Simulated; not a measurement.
# CrF6Sn, r2SCAN: a self-consistent calculation at fixed positions

Program: an electronic-structure code (development build), plane waves with its own PAW datasets. The cell is a known structure type with other elements put in, at an estimated volume. It was generated, and needn't be a real material.

## Input

Lengths are in Å, energies in eV and positions fractional. Keys for the starting density, mixing and convergence are left out.

```yaml
crystal:
  lattice:
    - [5.21754558, 0.0, 0.0]
    - [-2.60877229, 4.51852871, 0.0]
    - [-2.60877229, 1.50617657, 4.60169295]
  atoms:
    - { symbol: Cr, position: [0.5, 0.5, 0.5], spin: 3.0 }
    - { symbol: F, position: [0.421, 0.981, 0.249] }
    - { symbol: F, position: [0.019, 0.191, 0.249] }
    - { symbol: F, position: [0.809, 0.579, 0.249] }
    - { symbol: F, position: [0.579, 0.019, 0.751] }
    - { symbol: F, position: [0.981, 0.809, 0.751] }
    - { symbol: F, position: [0.191, 0.421, 0.751] }
    - { symbol: Sn, position: [0.0, 0.0, 0.0] }
kpoints:
  mp_grid: { grid: [4, 4, 4], shift: [0.0, 0.0, 0.0] }
magnetization:
  spin_polarized: true
scf:
  occupations: { method: gaussian, width: 0.0564 }
hamiltonian:
  pseudopotentials: { kind: paw }
  xc: r2scan
basis:
  ecutwfc: 500
```

## Result

- Free energy: -14282.3924 eV per cell, -1785.2990 eV per atom (its zero depends on the PAW datasets)
- Energy extrapolated to zero smearing: -14282.3924 eV per cell
- Valence electrons: 70
- k-points at the start of the run: 36 (the crystal's symmetry wasn't imposed)
- Spin: collinear
- Total spin moment of the cell: about 4.0 μB

Electrons near each atom are the smooth valence density's integral over a sphere (radii in Å: Cr 1.40, F 0.96, Sn 1.40). The spheres may overlap, only waves up to 11 Å⁻¹ are summed, and the values aren't ionic charges. The spin moments are the program's own, from other spheres that don't overlap.

| Atom | Electrons | Spin moment, μB |
|---|---|---|
| Cr 1 | 12.41 | 3.52 |
| F 2 | 6.74 | 0.01 |
| F 3 | 6.74 | 0.01 |
| F 4 | 6.73 | -0.01 |
| F 5 | 6.74 | 0.01 |
| F 6 | 6.74 | 0.01 |
| F 7 | 6.73 | -0.01 |
| Sn 8 | 12.80 | 0.00 |

Long-wave Fourier components of the smooth valence density, as its integral over the cell times exp(-iG·r), in electrons:

| h k l | d, Å | Re | Im |
|---|---|---|---|
| 0 0 1 | 4.602 | -0.60 | 0.00 |
| 0 1 0 | 4.294 | 5.12 | 0.00 |
| 1 0 0 | 4.294 | 5.08 | 0.00 |
| 1 -1 -1 | 4.294 | 5.04 | 0.00 |
| 0 1 1 | 3.780 | 15.6 | 0.00 |
| 1 0 -1 | 3.780 | 15.7 | 0.00 |
| 1 -1 0 | 3.780 | 15.6 | 0.00 |
| 0 1 -1 | 2.743 | 19.8 | 0.00 |
| 1 0 1 | 2.743 | 19.7 | 0.00 |
| 1 -1 -2 | 2.743 | 19.8 | 0.00 |
| 1 1 0 | 2.609 | 2.20 | 0.00 |
| 1 -2 -1 | 2.609 | 2.20 | 0.00 |
| 2 -1 -1 | 2.609 | 2.24 | 0.00 |
| 0 1 2 | 2.356 | -5.96 | 0.00 |

This state isn't known to be the ground state.
